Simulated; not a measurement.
# VF4, PBE with spin-orbit coupling: a self-consistent calculation at fixed positions

Program: an electronic-structure code (development build), plane waves with its own PAW datasets. The cell is a known structure type with other elements put in, at an estimated volume. It was generated, and needn't be a real material.

## Input

Lengths are in Å, energies in eV and positions fractional. Keys for the starting density, mixing and convergence are left out.

```yaml
crystal:
  lattice:
    - [0.0, 3.789232, 0.0]
    - [3.789232, 0.0, 0.0]
    - [1.894616, 1.894616, -3.70970489]
  atoms:
    - { symbol: V, position: [0.0, 0.0, 0.0], spin: 2, spin_axis: [0.41402, 0.41402, -0.81066] }
    - { symbol: F, position: [0.237, 0.237, 0.526] }
    - { symbol: F, position: [0.763, 0.763, 0.474] }
    - { symbol: F, position: [0.5, 0.0, 0.0] }
    - { symbol: F, position: [0.0, 0.5, 0.0] }
kpoints:
  mp_grid: { grid: [5, 5, 5], shift: [0.0, 0.0, 0.0] }
magnetization:
  noncollinear: true
  spin_orbit: true
scf:
  occupations: { method: fermi_dirac }
hamiltonian:
  pseudopotentials: { kind: paw_fr }
  xc: pbe
basis:
  ecutwfc: 420
```

## Result

- Free energy: -6148.4803 eV per cell, -1229.6961 eV per atom (its zero depends on the PAW datasets)
- Energy extrapolated to zero smearing: -6148.4494 eV per cell
- Valence electrons: 41
- k-points at the start of the run: 39
- Spin: spinor wavefunctions
- Total spin moment of the cell: about (0.4, 0.4, -0.8) μB

Electrons near each atom are the smooth valence density's integral over a sphere (radii in Å: V 1.40, F 0.96). The spheres may overlap, only waves up to 11 Å⁻¹ are summed, and the values aren't ionic charges. The spin moments are the program's own, under a smooth weight round each atom that overlaps its neighbours', so an atom can show some of a neighbour's spin and they needn't add up to the total.

| Atom | Electrons | Spin moment (x, y, z), μB |
|---|---|---|
| V 1 | 13.90 | 0.36, 0.36, -0.72 |
| F 2 | 6.70 | 0.02, 0.02, -0.04 |
| F 3 | 6.70 | 0.02, 0.02, -0.04 |
| F 4 | 6.77 | 0.07, 0.07, -0.13 |
| F 5 | 6.77 | 0.07, 0.07, -0.13 |

Long-wave Fourier components of the smooth valence density, as its integral over the cell times exp(-iG·r), in electrons:

| h k l | d, Å | Re | Im |
|---|---|---|---|
| 0 0 1 | 3.710 | 9.29 | 0.00 |
| 0 1 0 | 3.375 | 9.65 | 0.00 |
| 0 1 1 | 3.375 | 9.65 | 0.00 |
| 1 0 0 | 3.375 | 9.65 | 0.00 |
| 1 0 1 | 3.375 | 9.65 | 0.00 |
| 1 1 1 | 2.679 | 7.44 | 0.00 |
| 1 -1 0 | 2.679 | 7.44 | 0.00 |
| 1 1 0 | 2.172 | -11.0 | 0.00 |
| 1 1 2 | 2.172 | -11.0 | 0.00 |
| 1 -1 1 | 2.172 | -11.0 | 0.00 |
| 1 -1 -1 | 2.172 | -11.0 | 0.00 |
| 0 1 2 | 2.071 | 3.81 | 0.00 |
| 0 1 -1 | 2.071 | 3.81 | 0.00 |
| 1 0 2 | 2.071 | 3.81 | 0.00 |

This state isn't known to be the ground state.
